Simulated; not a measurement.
# Ni2F6, PBE: a self-consistent calculation at fixed positions

Program: an electronic-structure code (development build), plane waves with its own PAW datasets. The cell is a known structure type with other elements put in, at an estimated volume. It was generated, and needn't be a real material.

## Input

Lengths are in Å, energies in eV and positions fractional. Keys for the starting density, mixing and convergence are left out.

```yaml
crystal:
  lattice:
    - [0.0, 3.66673435, 3.66673435]
    - [3.66673435, 0.0, 3.66673435]
    - [3.66673435, 3.66673435, 0.0]
  atoms:
    - { symbol: Ni, position: [0.0, 0.0, 0.0], spin: 3.0 }
    - { symbol: Ni, position: [0.5, 0.5, 0.5], spin: 3.0 }
    - { symbol: F, position: [0.75, 0.25, 0.25] }
    - { symbol: F, position: [0.25, 0.75, 0.75] }
    - { symbol: F, position: [0.25, 0.75, 0.25] }
    - { symbol: F, position: [0.75, 0.25, 0.75] }
    - { symbol: F, position: [0.25, 0.25, 0.75] }
    - { symbol: F, position: [0.75, 0.75, 0.25] }
kpoints:
  mp_grid: { grid: [4, 4, 4], shift: [0.0, 0.0, 0.0] }
magnetization:
  spin_polarized: true
scf:
  occupations: { method: gaussian, width: 0.0187 }
hamiltonian:
  pseudopotentials: { kind: paw }
  xc: pbe
basis:
  ecutwfc: 420
```

## Result

- Free energy: -16524.7939 eV per cell, -2065.5992 eV per atom (its zero depends on the PAW datasets)
- Energy extrapolated to zero smearing: -16524.7935 eV per cell
- Valence electrons: 78
- k-points at the start of the run: 8
- Spin: collinear
- Total spin moment of the cell: about 1.4 μB

Electrons near each atom are the smooth valence density's integral over a sphere (radii in Å: Ni 1.38, F 0.96). The spheres may overlap, only waves up to 11 Å⁻¹ are summed, and the values aren't ionic charges. The spin moments are the program's own, from other spheres that don't overlap.

| Atom | Electrons | Spin moment, μB |
|---|---|---|
| Ni 1 | 18.97 | 0.62 |
| Ni 2 | 18.97 | 0.62 |
| F 3 | 6.74 | 0.01 |
| F 4 | 6.74 | 0.01 |
| F 5 | 6.74 | 0.01 |
| F 6 | 6.74 | 0.01 |
| F 7 | 6.74 | 0.01 |
| F 8 | 6.74 | 0.01 |

Long-wave Fourier components of the smooth valence density, as the integral over the cell of the density times exp(-iG·r), in electrons:

| h k l | d, Å | Re | Im |
|---|---|---|---|
| 0 1 1 | 3.667 | 40.5 | 0.00 |
| 1 0 1 | 3.667 | 40.5 | 0.00 |
| 1 1 0 | 3.667 | 40.5 | 0.00 |
| 0 1 -1 | 2.593 | 14.7 | 0.00 |
| 1 0 -1 | 2.593 | 14.7 | 0.00 |
| 1 1 2 | 2.593 | 14.7 | 0.00 |
| 1 2 1 | 2.593 | 14.7 | 0.00 |
| 1 -1 0 | 2.593 | 14.7 | 0.00 |
| 2 1 1 | 2.593 | 14.7 | 0.00 |
| 0 0 2 | 2.117 | -3.44 | 0.00 |
| 0 2 0 | 2.117 | -3.44 | 0.00 |
| 2 0 0 | 2.117 | -3.44 | 0.00 |
| 2 2 2 | 2.117 | -3.44 | 0.00 |
| 0 2 2 | 1.833 | 40.9 | 0.00 |

This state isn't known to be the ground state.
